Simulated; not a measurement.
# F4S4Hg6, PBE: a self-consistent calculation at fixed positions

Program: an electronic-structure code (development build), plane waves with its own PAW datasets. The cell is a crystal's, with a point defect. It was generated, and needn't be a real material.

## Input

Lengths are in Å, energies in eV and positions fractional. Keys for the starting density, mixing and convergence are left out.

```yaml
crystal:
  lattice:
    - [-4.046255, 3.936288, 3.986487]
    - [3.968989, -3.979205, 3.952138]
    - [4.019115, 3.952065, -4.029404]
  atoms:
    - { symbol: F, position: [0.073513, 0.089527, 0.087586] }
    - { symbol: F, position: [0.462521, 0.987602, 0.401616] }
    - { symbol: F, position: [0.411841, 0.500644, 0.008727] }
    - { symbol: F, position: [0.994496, 0.422742, 0.504239] }
    - { symbol: S, position: [0.578343, 0.579688, 0.578642] }
    - { symbol: S, position: [0.513563, 0.982188, 0.937295] }
    - { symbol: S, position: [0.931141, 0.526819, 0.010401] }
    - { symbol: Hg, position: [0.990257, 0.922528, 0.498312] }
    - { symbol: S, position: [0.257867, 0.562645, 0.335071] }
    - { symbol: Hg, position: [0.742881, 0.923318, 0.150065] }
    - { symbol: Hg, position: [0.335388, 0.249254, 0.571841] }
    - { symbol: Hg, position: [0.164881, 0.734883, 0.92448] }
    - { symbol: Hg, position: [0.605209, 0.305903, 0.246937] }
    - { symbol: Hg, position: [0.917483, 0.187893, 0.760782] }
kpoints:
  mp_grid: { grid: [3, 3, 3], shift: [0.0, 0.5, 0.0] }
magnetization:
  spin_polarized: false
scf:
  occupations: { method: cold, width: 0.0179 }
  lower_state_search: "off"
hamiltonian:
  pseudopotentials: { kind: paw }
  xc: pbe
basis:
  ecutwfc: 420
```

## Result

- Free energy: -89712.0981 eV per cell, -6408.0070 eV per atom (its zero depends on the PAW datasets)
- Energy extrapolated to zero smearing: -89712.0979 eV per cell
- Valence electrons: 172
- k-points at the start of the run: 14
- Spin: not polarised

Electrons near each atom are the smooth valence density's integral over a sphere (radii in Å: F 0.96, S 1.32, Hg 1.40). The spheres may overlap, only waves up to 11 Å⁻¹ are summed, and the values aren't ionic charges.

| Atom | Electrons |
|---|---|
| F 1 | 6.62 |
| F 2 | 6.62 |
| F 3 | 6.61 |
| F 4 | 6.64 |
| S 5 | 5.42 |
| S 6 | 6.07 |
| S 7 | 5.58 |
| Hg 8 | 18.91 |
| S 9 | 5.10 |
| Hg 10 | 19.04 |
| Hg 11 | 18.73 |
| Hg 12 | 18.78 |
| Hg 13 | 18.68 |
| Hg 14 | 18.69 |

Long-wave Fourier components of the smooth valence density, as its integral over the cell times exp(-iG·r), in electrons:

| h k l | d, Å | Re | Im |
|---|---|---|---|
| 1 0 -1 | 5.686 | -20.7 | -18.6 |
| 1 -1 0 | 5.632 | 8.97 | 1.78 |
| 0 1 -1 | 5.626 | -8.16 | 27.4 |
| 0 0 1 | 5.593 | -2.96 | -6.53 |
| 0 1 0 | 5.576 | 20.7 | -16.8 |
| 1 0 0 | 5.564 | 13.3 | -0.20 |
| 1 -1 -1 | 3.993 | -12.4 | 16.5 |
| 1 1 -1 | 3.969 | -6.34 | -0.93 |
| 1 -1 1 | 3.944 | -31.1 | 13.0 |
| 2 -1 -1 | 3.273 | -14.6 | 32.5 |
| 1 0 -2 | 3.270 | -1.84 | -36.4 |
| 1 1 -2 | 3.270 | -18.4 | -8.28 |
| 2 0 -1 | 3.253 | 3.90 | -28.0 |
| 0 1 -2 | 3.245 | 16.9 | 32.4 |

This state isn't known to be the ground state.
